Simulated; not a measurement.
# Ga3Ni6Hf3, PBE: a self-consistent calculation at fixed positions

Program: an electronic-structure code (development build), plane waves with its own PAW datasets. The cell is a slab in vacuum. It was generated, and needn't be a real material.

## Input

Lengths are in Å, energies in eV and positions fractional. Keys for the starting density, mixing and convergence are left out.

```yaml
crystal:
  lattice:
    - [4.381703, 0.0, 0.0]
    - [2.30401, 3.75459, 0.0]
    - [0.0, 0.0, 18.698074]
  atoms:
    - { symbol: Ga, position: [0.286366, 0.271047, 0.161474] }
    - { symbol: Ga, position: [0.62462, 0.564427, 0.353818] }
    - { symbol: Ga, position: [0.965789, 0.867151, 0.536988] }
    - { symbol: Ni, position: [0.30101, 0.287444, 0.02247] }
    - { symbol: Ni, position: [0.628485, 0.581514, 0.21281] }
    - { symbol: Ni, position: [0.974729, 0.889453, 0.394543] }
    - { symbol: Ni, position: [0.955846, 0.936567, 0.11179] }
    - { symbol: Ni, position: [0.304309, 0.255657, 0.308415] }
    - { symbol: Ni, position: [0.629418, 0.534661, 0.487581] }
    - { symbol: Hf, position: [0.613456, 0.621835, 0.071506] }
    - { symbol: Hf, position: [0.960417, 0.923384, 0.260213] }
    - { symbol: Hf, position: [0.293534, 0.222571, 0.442792] }
kpoints:
  mp_grid: { grid: [5, 5, 1], shift: [0.0, 0.0, 0.0] }
magnetization:
  spin_polarized: false
scf:
  occupations: { method: fermi_dirac }
  lower_state_search: "off"
hamiltonian:
  pseudopotentials: { kind: paw }
  xc: pbe
basis:
  ecutwfc: 420
```

## Result

- Free energy: -93553.5942 eV per cell, -7796.1329 eV per atom (its zero depends on the PAW datasets)
- Energy extrapolated to zero smearing: -93553.4397 eV per cell
- Valence electrons: 225
- k-points at the start of the run: 13
- Spin: not polarised

Electrons near each atom are the smooth valence density's integral over a sphere (radii in Å: Ga 1.40, Ni 1.38, Hf 1.40). The spheres may overlap, only waves up to 11 Å⁻¹ are summed, and the values aren't ionic charges.

| Atom | Electrons |
|---|---|
| Ga 1 | 12.17 |
| Ga 2 | 12.32 |
| Ga 3 | 11.84 |
| Ni 4 | 17.41 |
| Ni 5 | 17.79 |
| Ni 6 | 17.87 |
| Ni 7 | 17.71 |
| Ni 8 | 17.85 |
| Ni 9 | 17.70 |
| Hf 10 | 24.01 |
| Hf 11 | 24.12 |
| Hf 12 | 24.12 |

Long-wave Fourier components of the smooth valence density, as its integral over the cell times exp(-iG·r), in electrons:

| h k l | d, Å | Re | Im |
|---|---|---|---|
| 0 0 1 | 18.698 | -18.9 | -124 |
| 0 0 2 | 9.349 | 24.3 | -3.22 |
| 0 0 3 | 6.233 | -9.90 | -38.5 |
| 0 0 4 | 4.675 | 19.8 | -15.1 |
| 1 1 0 | 3.834 | 2.61 | 5.20 |
| 1 1 1 | 3.756 | -3.24 | -13.1 |
| 1 1 -1 | 3.756 | -9.31 | -2.28 |
| 0 1 0 | 3.755 | -3.55 | 1.24 |
| 0 0 5 | 3.740 | -15.8 | -33.9 |
| 1 0 0 | 3.735 | -1.86 | -1.92 |
| 0 1 1 | 3.681 | -6.57 | -2.29 |
| 0 1 -1 | 3.681 | -10.8 | 4.72 |
| 1 0 1 | 3.662 | -10.6 | -1.66 |
| 1 0 -1 | 3.662 | -12.3 | 4.26 |

This state isn't known to be the ground state.
